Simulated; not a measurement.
# Cl4Bi2Ag2S2, PBE: a self-consistent calculation at fixed positions

Program: an electronic-structure code (development build), plane waves with its own PAW datasets. The cell is strained, with displaced atoms. It was generated, and needn't be a real material.

## Input

Lengths are in Å, energies in eV and positions fractional. Keys for the starting density, mixing and convergence are left out.

```yaml
crystal:
  lattice:
    - [4.00125, -0.003087, 0.049732]
    - [2.005956, -6.811639, -0.012738]
    - [-0.11051, -0.048398, -8.802173]
  atoms:
    - { symbol: Cl, position: [0.348935, 0.315755, 0.442113] }
    - { symbol: Cl, position: [0.6626, 0.696419, 0.938981] }
    - { symbol: Cl, position: [0.692314, 0.683268, 0.55389] }
    - { symbol: Cl, position: [0.331126, 0.323948, 0.052879] }
    - { symbol: Bi, position: [0.343608, 0.417025, 0.75595] }
    - { symbol: Bi, position: [0.745092, 0.555986, 0.251797] }
    - { symbol: Ag, position: [0.976639, 0.996644, 0.501031] }
    - { symbol: Ag, position: [0.992873, 0.998639, 0.011972] }
    - { symbol: S, position: [0.910924, 0.155059, 0.757186] }
    - { symbol: S, position: [0.084577, 0.856071, 0.247862] }
kpoints:
  mp_grid: { grid: [5, 3, 2], shift: [0.5, 0.0, 0.0] }
magnetization:
  spin_polarized: false
scf:
  occupations: { method: fermi_dirac }
  lower_state_search: "off"
hamiltonian:
  pseudopotentials: { kind: paw }
  xc: pbe
basis:
  ecutwfc: 420
```

## Result

- Free energy: -46101.9186 eV per cell, -4610.1919 eV per atom (its zero depends on the PAW datasets)
- Energy extrapolated to zero smearing: -46101.9183 eV per cell
- Valence electrons: 108
- k-points at the start of the run: 16
- Spin: not polarised

Electrons near each atom are the smooth valence density's integral over a sphere (radii in Å: Cl 1.28, Bi 1.40, Ag 1.40, S 1.32). The spheres may overlap, only waves up to 11 Å⁻¹ are summed, and the values aren't ionic charges.

| Atom | Electrons |
|---|---|
| Cl 1 | 6.19 |
| Cl 2 | 6.18 |
| Cl 3 | 6.18 |
| Cl 4 | 6.20 |
| Bi 5 | 12.60 |
| Bi 6 | 12.49 |
| Ag 7 | 17.98 |
| Ag 8 | 18.09 |
| S 9 | 5.38 |
| S 10 | 5.36 |

Long-wave Fourier components of the smooth valence density, as its integral over the cell times exp(-iG·r), in electrons:

| h k l | d, Å | Re | Im |
|---|---|---|---|
| 0 0 1 | 8.800 | 0.59 | -1.09 |
| 0 1 0 | 6.810 | 7.99 | -1.28 |
| 0 1 1 | 5.415 | 10.2 | -0.87 |
| 0 1 -1 | 5.357 | -10.1 | 0.00 |
| 0 0 2 | 4.400 | 17.0 | -0.63 |
| 1 1 0 | 3.840 | 22.2 | 4.51 |
| 1 0 0 | 3.836 | 20.6 | 4.97 |
| 0 1 2 | 3.714 | 36.6 | -0.86 |
| 0 1 -2 | 3.677 | 35.3 | 4.88 |
| 1 0 -1 | 3.552 | -8.25 | 3.10 |
| 1 1 -1 | 3.547 | 10.8 | -3.52 |
| 1 1 1 | 3.493 | -9.78 | 0.43 |
| 1 0 1 | 3.482 | 7.74 | -7.81 |
| 0 2 0 | 3.405 | 25.4 | 3.52 |

This state isn't known to be the ground state.
